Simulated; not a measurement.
# Lu4S8Mg2, PBE: a self-consistent calculation at fixed positions

Program: an electronic-structure code (development build), plane waves with its own PAW datasets. The cell is a slab in vacuum. It was generated, and needn't be a real material.

## Input

Lengths are in Å, energies in eV and positions fractional. Keys for the starting density, mixing and convergence are left out.

```yaml
crystal:
  lattice:
    - [10.637596, 0.0, 0.0]
    - [-0.159538, -7.551827, 0.0]
    - [0.0, 0.0, 11.430805]
  atoms:
    - { symbol: Lu, position: [0.739966, 0.375102, 0.085939] }
    - { symbol: Lu, position: [0.757966, 0.881077, 0.082304] }
    - { symbol: Lu, position: [0.015224, 0.621424, 0.249807] }
    - { symbol: Lu, position: [0.502404, 0.105827, 0.251213] }
    - { symbol: S, position: [0.517687, 0.881735, 0.081834] }
    - { symbol: S, position: [0.998943, 0.386297, 0.083704] }
    - { symbol: S, position: [0.764538, 0.102955, 0.254872] }
    - { symbol: S, position: [0.753538, 0.590513, 0.252225] }
    - { symbol: S, position: [0.503844, 0.36102, 0.082734] }
    - { symbol: S, position: [0.995337, 0.863011, 0.080637] }
    - { symbol: S, position: [0.268129, 0.609343, 0.254735] }
    - { symbol: S, position: [0.253338, 0.119932, 0.258566] }
    - { symbol: Mg, position: [0.119266, 0.123826, 0.080655] }
    - { symbol: Mg, position: [0.37908, 0.619163, 0.089091] }
kpoints:
  mp_grid: { grid: [2, 3, 1], shift: [0.0, 0.5, 0.0] }
magnetization:
  spin_polarized: false
scf:
  occupations: { method: fermi_dirac }
  lower_state_search: "off"
hamiltonian:
  pseudopotentials: { kind: paw }
  xc: pbe
basis:
  ecutwfc: 420
```

## Result

- Free energy: -70008.4080 eV per cell, -5000.6006 eV per atom (its zero depends on the PAW datasets)
- Energy extrapolated to zero smearing: -70008.3429 eV per cell
- Valence electrons: 168
- k-points at the start of the run: 4
- Spin: not polarised

Electrons near each atom are the smooth valence density's integral over a sphere (radii in Å: Lu 1.40, S 1.32, Mg 1.40). The spheres may overlap, only waves up to 11 Å⁻¹ are summed, and the values aren't ionic charges.

| Atom | Electrons |
|---|---|
| Lu 1 | 22.89 |
| Lu 2 | 22.88 |
| Lu 3 | 22.74 |
| Lu 4 | 22.75 |
| S 5 | 5.42 |
| S 6 | 5.37 |
| S 7 | 5.28 |
| S 8 | 5.31 |
| S 9 | 5.41 |
| S 10 | 5.43 |
| S 11 | 5.28 |
| S 12 | 5.21 |
| Mg 13 | 8.99 |
| Mg 14 | 9.12 |

Long-wave Fourier components of the smooth valence density, as its integral over the cell times exp(-iG·r), in electrons:

| h k l | d, Å | Re | Im |
|---|---|---|---|
| 0 0 1 | 11.431 | 77.1 | -117 |
| 1 0 0 | 10.635 | -0.46 | 33.5 |
| 1 0 1 | 7.786 | 15.6 | 30.8 |
| 1 0 -1 | 7.786 | -15.1 | 29.4 |
| 0 1 0 | 7.552 | 1.32 | 0.28 |
| 0 1 1 | 6.301 | 0.97 | -0.75 |
| 0 1 -1 | 6.301 | -0.18 | 0.16 |
| 1 -1 0 | 6.220 | -24.5 | -19.3 |
| 1 1 0 | 6.097 | -20.7 | 25.1 |
| 0 0 2 | 5.715 | -24.0 | -69.4 |
| 1 -1 1 | 5.463 | -13.9 | 34.9 |
| 1 -1 -1 | 5.463 | 30.6 | -23.0 |
| 1 1 1 | 5.380 | 34.5 | 20.7 |
| 1 1 -1 | 5.380 | -18.3 | -28.2 |

This state isn't known to be the ground state.
